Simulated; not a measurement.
# O4Na2Tl2, HSE06: a self-consistent calculation at fixed positions

Program: an electronic-structure code (development build), plane waves with its own PAW datasets. The cell is strained, with displaced atoms. It was generated, and needn't be a real material.

## Input

Lengths are in Å, energies in eV and positions fractional. Keys for the starting density, mixing and convergence are left out.

```yaml
crystal:
  lattice:
    - [4.861871, 2.859258, 0.156394]
    - [-1.653624, 2.916416, 0.023334]
    - [0.125729, -1.827452, 5.546517]
  atoms:
    - { symbol: O, position: [0.132478, 0.366655, 0.738989] }
    - { symbol: O, position: [0.616272, 0.764868, 0.733921] }
    - { symbol: O, position: [0.376845, 0.195662, 0.27299] }
    - { symbol: O, position: [0.865149, 0.664349, 0.266919] }
    - { symbol: Na, position: [0.235117, 0.81026, 0.476744] }
    - { symbol: Na, position: [0.735991, 0.194854, 0.476649] }
    - { symbol: Tl, position: [0.990019, 0.966187, 0.031558] }
    - { symbol: Tl, position: [0.521651, 0.481692, 0.014056] }
kpoints:
  mp_grid: { grid: [2, 4, 2], shift: [0, 0, 0] }
magnetization:
  spin_polarized: false
scf:
  occupations: { method: fermi_dirac, width: 0.0425 }
hamiltonian:
  pseudopotentials: { kind: paw }
  xc: hse06
basis:
  ecutwfc: 420
```

## Result

The hybrid ran on the mesh above. Its free energy and density were then corrected to a 3×6×3 mesh, by adding the change that a PBE run showed between the two meshes.

- Free energy: -28132.6346 eV per cell, -3516.5793 eV per atom (its zero depends on the PAW datasets)
- Valence electrons: 68
- k-points at the start of the run: 12
- Spin: not polarised

Electrons near each atom are the smooth valence density's integral over a sphere (radii in Å: O 0.95, Na 1.40, Tl 1.40). The spheres may overlap, only waves up to 11 Å⁻¹ are summed, and the values aren't ionic charges.

| Atom | Electrons |
|---|---|
| O 1 | 5.50 |
| O 2 | 5.54 |
| O 3 | 5.59 |
| O 4 | 5.67 |
| Na 5 | 8.63 |
| Na 6 | 8.70 |
| Tl 7 | 11.19 |
| Tl 8 | 11.22 |

Long-wave Fourier components of the smooth valence density, as the integral over the cell of the density times exp(-iG·r), in electrons:

| h k l | d, Å | Re | Im |
|---|---|---|---|
| 1 0 0 | 5.605 | -0.60 | 1.89 |
| 0 0 1 | 5.578 | 2.30 | -5.13 |
| 1 0 -1 | 4.200 | -0.69 | 2.84 |
| 1 0 1 | 3.747 | 1.05 | 0.70 |
| 0 1 0 | 3.222 | 1.18 | 1.42 |
| 0 1 -1 | 3.199 | -3.49 | 4.07 |
| 1 1 -1 | 2.839 | -4.02 | 3.52 |
| 1 -1 0 | 2.813 | 6.62 | -4.15 |
| 2 0 0 | 2.803 | -0.65 | -3.18 |
| 0 0 2 | 2.789 | 7.73 | 0.85 |
| 1 1 0 | 2.774 | 9.01 | 2.25 |
| 1 -1 1 | 2.721 | 7.32 | -0.93 |
| 2 0 -1 | 2.627 | 7.96 | 0.43 |
| 1 0 -2 | 2.618 | -0.47 | 2.49 |

This state isn't known to be the ground state.
